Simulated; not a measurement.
# Sm2Cs2Cd2Se6, PBE: a self-consistent calculation at fixed positions

Program: an electronic-structure code (development build), plane waves with its own PAW datasets. The cell is strained, with displaced atoms. It was generated, and needn't be a real material.

## Input

Lengths are in Å, energies in eV and positions fractional. Keys for the starting density, mixing and convergence are left out.

```yaml
crystal:
  lattice:
    - [4.218603, -0.12354, -0.104185]
    - [2.336, -7.895692, 0.009952]
    - [0.271422, 0.088085, -11.359652]
  atoms:
    - { symbol: Sm, position: [0.022403, 0.004743, 0.998114] }
    - { symbol: Sm, position: [0.940341, 0.008106, 0.474025] }
    - { symbol: Cs, position: [0.764953, 0.518556, 0.739566] }
    - { symbol: Cs, position: [0.225326, 0.496457, 0.250654] }
    - { symbol: Cd, position: [0.451609, 0.090875, 0.743578] }
    - { symbol: Cd, position: [0.563212, 0.909857, 0.247544] }
    - { symbol: Se, position: [0.340433, 0.244224, 0.948069] }
    - { symbol: Se, position: [0.637997, 0.744994, 0.463029] }
    - { symbol: Se, position: [0.60158, 0.779306, 0.048519] }
    - { symbol: Se, position: [0.383719, 0.244943, 0.541413] }
    - { symbol: Se, position: [0.044398, 0.879511, 0.753573] }
    - { symbol: Se, position: [0.98932, 0.110057, 0.248918] }
kpoints:
  mp_grid: { grid: [5, 3, 2], shift: [0.5, 0.0, 0.5] }
magnetization:
  spin_polarized: false
scf:
  occupations: { method: fermi_dirac }
  lower_state_search: "off"
hamiltonian:
  pseudopotentials: { kind: paw }
  xc: pbe
basis:
  ecutwfc: 420
```

## Result

- Free energy: -77159.6534 eV per cell, -6429.9711 eV per atom (its zero depends on the PAW datasets)
- Energy extrapolated to zero smearing: -77158.8436 eV per cell
- Valence electrons: 186
- k-points at the start of the run: 15
- Spin: not polarised

Electrons near each atom are the smooth valence density's integral over a sphere (radii in Å: Sm 1.40, Cs 1.40, Cd 1.40, Se 1.40). The spheres may overlap, only waves up to 11 Å⁻¹ are summed, and the values aren't ionic charges.

| Atom | Electrons |
|---|---|
| Sm 1 | 13.74 |
| Sm 2 | 13.76 |
| Cs 3 | 6.68 |
| Cs 4 | 6.69 |
| Cd 5 | 18.83 |
| Cd 6 | 18.90 |
| Se 7 | 15.08 |
| Se 8 | 15.00 |
| Se 9 | 15.16 |
| Se 10 | 15.10 |
| Se 11 | 15.06 |
| Se 12 | 15.20 |

Long-wave Fourier components of the smooth valence density, as its integral over the cell times exp(-iG·r), in electrons:

| h k l | d, Å | Re | Im |
|---|---|---|---|
| 0 0 1 | 11.348 | -1.01 | -1.52 |
| 0 1 0 | 7.823 | 70.9 | 0.00 |
| 0 1 -1 | 6.495 | -11.5 | 3.75 |
| 0 1 1 | 6.388 | 18.8 | -2.38 |
| 0 0 2 | 5.674 | -2.57 | 2.03 |
| 0 1 -2 | 4.633 | -14.2 | -3.54 |
| 0 1 2 | 4.555 | -9.66 | 0.39 |
| 1 1 0 | 4.126 | -28.7 | 0.04 |
| 1 0 0 | 4.006 | -17.3 | -0.74 |
| 1 1 1 | 3.933 | -19.7 | -9.01 |
| 0 2 0 | 3.912 | -3.22 | -0.38 |
| 1 0 1 | 3.840 | 19.1 | -11.9 |
| 1 1 -1 | 3.825 | 19.0 | -6.56 |
| 0 0 3 | 3.783 | -1.65 | -3.20 |

This state isn't known to be the ground state.
